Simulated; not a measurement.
# Tb2Ni2Ga4, r2SCAN: a self-consistent calculation at fixed positions

Program: an electronic-structure code (development build), plane waves with its own PAW datasets. The cell is a known structure type with other elements put in, at an estimated volume. It was generated, and needn't be a real material.

## Input

Lengths are in Å, energies in eV and positions fractional. Keys for the starting density, mixing and convergence are left out.

```yaml
crystal:
  lattice:
    - [3.91764338, 0.0, 0.0]
    - [0.0, 3.91764338, 0.0]
    - [0.0, 0.0, 9.10118526]
  atoms:
    - { symbol: Tb, position: [0.25, 0.25, 0.7448], spin: 6.0 }
    - { symbol: Tb, position: [0.75, 0.75, 0.2552], spin: 6.0 }
    - { symbol: Ni, position: [0.75, 0.25, 0.0], spin: 2.0 }
    - { symbol: Ni, position: [0.25, 0.75, 0.0], spin: 2.0 }
    - { symbol: Ga, position: [0.75, 0.25, 0.5] }
    - { symbol: Ga, position: [0.25, 0.75, 0.5] }
    - { symbol: Ga, position: [0.25, 0.25, 0.1645] }
    - { symbol: Ga, position: [0.75, 0.75, 0.8355] }
kpoints:
  mp_grid: { grid: [5, 5, 2], shift: [0.0, 0.0, 0.0] }
magnetization:
  spin_polarized: true
scf:
  occupations: { method: gaussian, width: 0.01 }
hamiltonian:
  pseudopotentials: { kind: paw }
  xc: r2scan
basis:
  ecutwfc: 500
```

## Result

- Free energy: -46768.1779 eV per cell, -5846.0222 eV per atom (its zero depends on the PAW datasets)
- Energy extrapolated to zero smearing: -46768.1778 eV per cell
- Valence electrons: 126
- k-points at the start of the run: 26 (the crystal's symmetry wasn't imposed)
- Spin: collinear
- Total spin moment of the cell: about 14.1 μB

Electrons near each atom are the smooth valence density's integral over a sphere (radii in Å: Tb 1.40, Ni 1.38, Ga 1.40). The spheres may overlap, only waves up to 11 Å⁻¹ are summed, and the values aren't ionic charges. The spin moments are the program's own, from other spheres that don't overlap.

| Atom | Electrons | Spin moment, μB |
|---|---|---|
| Tb 1 | 16.84 | 6.19 |
| Tb 2 | 16.84 | 6.19 |
| Ni 3 | 17.80 | 0.33 |
| Ni 4 | 17.80 | 0.33 |
| Ga 5 | 12.14 | 0.12 |
| Ga 6 | 12.14 | 0.12 |
| Ga 7 | 12.39 | 0.00 |
| Ga 8 | 12.39 | 0.00 |

Long-wave Fourier components of the smooth valence density, as its integral over the cell times exp(-iG·r), in electrons:

| h k l | d, Å | Re | Im |
|---|---|---|---|
| 0 0 1 | 9.101 | 21.6 | 0.00 |
| 0 0 2 | 4.551 | 13.5 | 0.00 |
| 0 1 1 | 3.598 | 8.90 | 0.00 |
| 0 1 -1 | 3.598 | -8.90 | 0.00 |
| 1 0 1 | 3.598 | 8.89 | 0.00 |
| 1 0 -1 | 3.598 | -8.89 | 0.00 |
| 0 0 3 | 3.034 | -7.01 | 0.00 |
| 0 1 2 | 2.969 | -17.3 | 0.00 |
| 0 1 -2 | 2.969 | 17.3 | 0.00 |
| 1 0 2 | 2.969 | -17.3 | 0.00 |
| 1 0 -2 | 2.969 | 17.3 | 0.00 |
| 1 1 0 | 2.770 | 4.73 | 0.00 |
| 1 -1 0 | 2.770 | -4.73 | 0.00 |
| 1 1 1 | 2.650 | 0.74 | 0.00 |

This state isn't known to be the ground state. An open f shell has many self-consistent states, and a run often ends in a higher one.
